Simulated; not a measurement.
# Sn2Li2Mg2Pd2, PBEsol: a self-consistent calculation at fixed positions

Program: an electronic-structure code (development build), plane waves with its own PAW datasets. The cell is strained, with displaced atoms. It was generated, and needn't be a real material.

## Input

Lengths are in Å, energies in eV and positions fractional. Keys for the starting density, mixing and convergence are left out.

```yaml
crystal:
  lattice:
    - [-3.174656, -0.043359, 3.243581]
    - [3.160734, -0.038531, 3.229658]
    - [0.004829, 6.37253, -0.08189]
  atoms:
    - { symbol: Sn, position: [0.056847, 0.001128, 0.991575] }
    - { symbol: Sn, position: [0.526737, 0.52545, 0.462965] }
    - { symbol: Li, position: [0.957615, 0.455258, 0.771753] }
    - { symbol: Li, position: [0.481002, 0.983193, 0.236447] }
    - { symbol: Mg, position: [0.991657, 0.013234, 0.5247] }
    - { symbol: Mg, position: [0.464248, 0.49742, 0.011127] }
    - { symbol: Pd, position: [0.956361, 0.531758, 0.195668] }
    - { symbol: Pd, position: [0.549194, 0.047184, 0.759109] }
kpoints:
  mp_grid: { grid: [4, 4, 3], shift: [0.5, 0.5, 0.5] }
magnetization:
  spin_polarized: false
scf:
  occupations: { method: cold, width: 0.0856 }
  lower_state_search: "off"
hamiltonian:
  pseudopotentials: { kind: paw }
  xc: pbesol
basis:
  ecutwfc: 420
```

## Result

- Free energy: -29946.4569 eV per cell, -3743.3071 eV per atom (its zero depends on the PAW datasets)
- Energy extrapolated to zero smearing: -29946.4555 eV per cell
- Valence electrons: 90
- k-points at the start of the run: 24
- Spin: not polarised

Electrons near each atom are the smooth valence density's integral over a sphere (radii in Å: Sn 1.40, Li 1.40, Mg 1.40, Pd 1.40). The spheres may overlap, only waves up to 11 Å⁻¹ are summed, and the values aren't ionic charges.

| Atom | Electrons |
|---|---|
| Sn 1 | 12.54 |
| Sn 2 | 12.37 |
| Li 3 | 3.07 |
| Li 4 | 3.07 |
| Mg 5 | 9.03 |
| Mg 6 | 9.28 |
| Pd 7 | 17.52 |
| Pd 8 | 17.43 |

Long-wave Fourier components of the smooth valence density, as the integral over the cell of the density times exp(-iG·r), in electrons:

| h k l | d, Å | Re | Im |
|---|---|---|---|
| 0 0 1 | 6.371 | 7.38 | -0.48 |
| 1 0 0 | 4.537 | -0.28 | 5.50 |
| 0 1 0 | 4.517 | -0.19 | -0.99 |
| 1 0 -1 | 3.729 | 7.91 | 11.0 |
| 0 1 -1 | 3.715 | -8.10 | -26.1 |
| 1 0 1 | 3.663 | 5.50 | -21.9 |
| 0 1 1 | 3.656 | 7.28 | 25.0 |
| 1 1 0 | 3.236 | 4.79 | 0.26 |
| 0 0 2 | 3.186 | 4.98 | -4.64 |
| 1 -1 0 | 3.168 | 4.04 | -5.92 |
| 1 1 -1 | 2.915 | 2.28 | 0.56 |
| 1 1 1 | 2.856 | -11.6 | 2.29 |
| 1 -1 -1 | 2.838 | 0.26 | -1.24 |
| 1 -1 1 | 2.835 | -9.52 | -6.41 |

This state isn't known to be the ground state.
